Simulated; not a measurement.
# ReF6Rb2, a composed functional: a self-consistent calculation at fixed positions

Program: an electronic-structure code (development build), plane waves with its own PAW datasets. The cell matches entry 2242481 of the Crystallography Open Database, at 0.982 times its volume per atom.

## Input

Lengths are in Å, energies in eV and positions fractional. Keys for the starting density, mixing and convergence are left out.

```yaml
crystal:
  lattice:
    - [2.978408, 5.158749, 0.0]
    - [-2.978408, 5.158749, 0.0]
    - [0.0, 0.0, 4.689528]
  atoms:
    - { symbol: Re, position: [0.0, 0.0, 0.0] }
    - { symbol: F, position: [0.3151, 0.8425, 0.2231] }
    - { symbol: F, position: [0.8424, 0.3151, 0.2231] }
    - { symbol: F, position: [0.8425, 0.8424, 0.2231] }
    - { symbol: F, position: [0.1576, 0.1575, 0.7769] }
    - { symbol: F, position: [0.1575, 0.6849, 0.7769] }
    - { symbol: F, position: [0.6849, 0.1576, 0.7769] }
    - { symbol: Rb, position: [0.3333, 0.3334, 0.2971] }
    - { symbol: Rb, position: [0.6667, 0.6666, 0.7029] }
kpoints:
  mp_grid: { grid: [4, 4, 4], shift: [0.0, 0.0, 0.0] }
magnetization:
  spin_polarized: false
scf:
  occupations: { method: fermi_dirac }
  lower_state_search: "off"
hamiltonian:
  pseudopotentials: { kind: paw }
  xc: { exchange: r2scan, correlation: pbesol }
basis:
  ecutwfc: 500
```

## Result

- Free energy: -22336.6729 eV per cell, -2481.8525 eV per atom (its zero depends on the PAW datasets)
- Energy extrapolated to zero smearing: -22336.4728 eV per cell
- Valence electrons: 75
- k-points at the start of the run: 24
- Spin: not polarised

Electrons near each atom are the smooth valence density's integral over a sphere (radii in Å: Re 1.40, F 0.96, Rb 1.40). The spheres may overlap, only waves up to 11 Å⁻¹ are summed, and the values aren't ionic charges.

| Atom | Electrons |
|---|---|
| Re 1 | 14.36 |
| F 2 | 6.79 |
| F 3 | 6.79 |
| F 4 | 6.79 |
| F 5 | 6.79 |
| F 6 | 6.79 |
| F 7 | 6.79 |
| Rb 8 | 7.47 |
| Rb 9 | 7.47 |

Long-wave Fourier components of the smooth valence density, as its integral over the cell times exp(-iG·r), in electrons:

| h k l | d, Å | Re | Im |
|---|---|---|---|
| 0 1 0 | 5.159 | 14.2 | 0.00 |
| 1 1 0 | 5.159 | 14.2 | 0.00 |
| 1 0 0 | 5.159 | 14.2 | 0.00 |
| 0 0 1 | 4.689 | 13.9 | 0.00 |
| 0 1 1 | 3.470 | 12.6 | 0.00 |
| 0 1 -1 | 3.470 | 11.4 | 0.00 |
| 1 1 1 | 3.470 | 11.4 | 0.00 |
| 1 1 -1 | 3.470 | 12.6 | 0.00 |
| 1 0 1 | 3.470 | 12.6 | 0.00 |
| 1 0 -1 | 3.470 | 11.4 | 0.00 |
| 1 2 0 | 2.978 | 5.64 | -0.01 |
| 1 -1 0 | 2.978 | 5.64 | -0.01 |
| 2 1 0 | 2.978 | 5.64 | 0.01 |
| 0 2 0 | 2.579 | -11.4 | 0.00 |

This state isn't known to be the ground state.
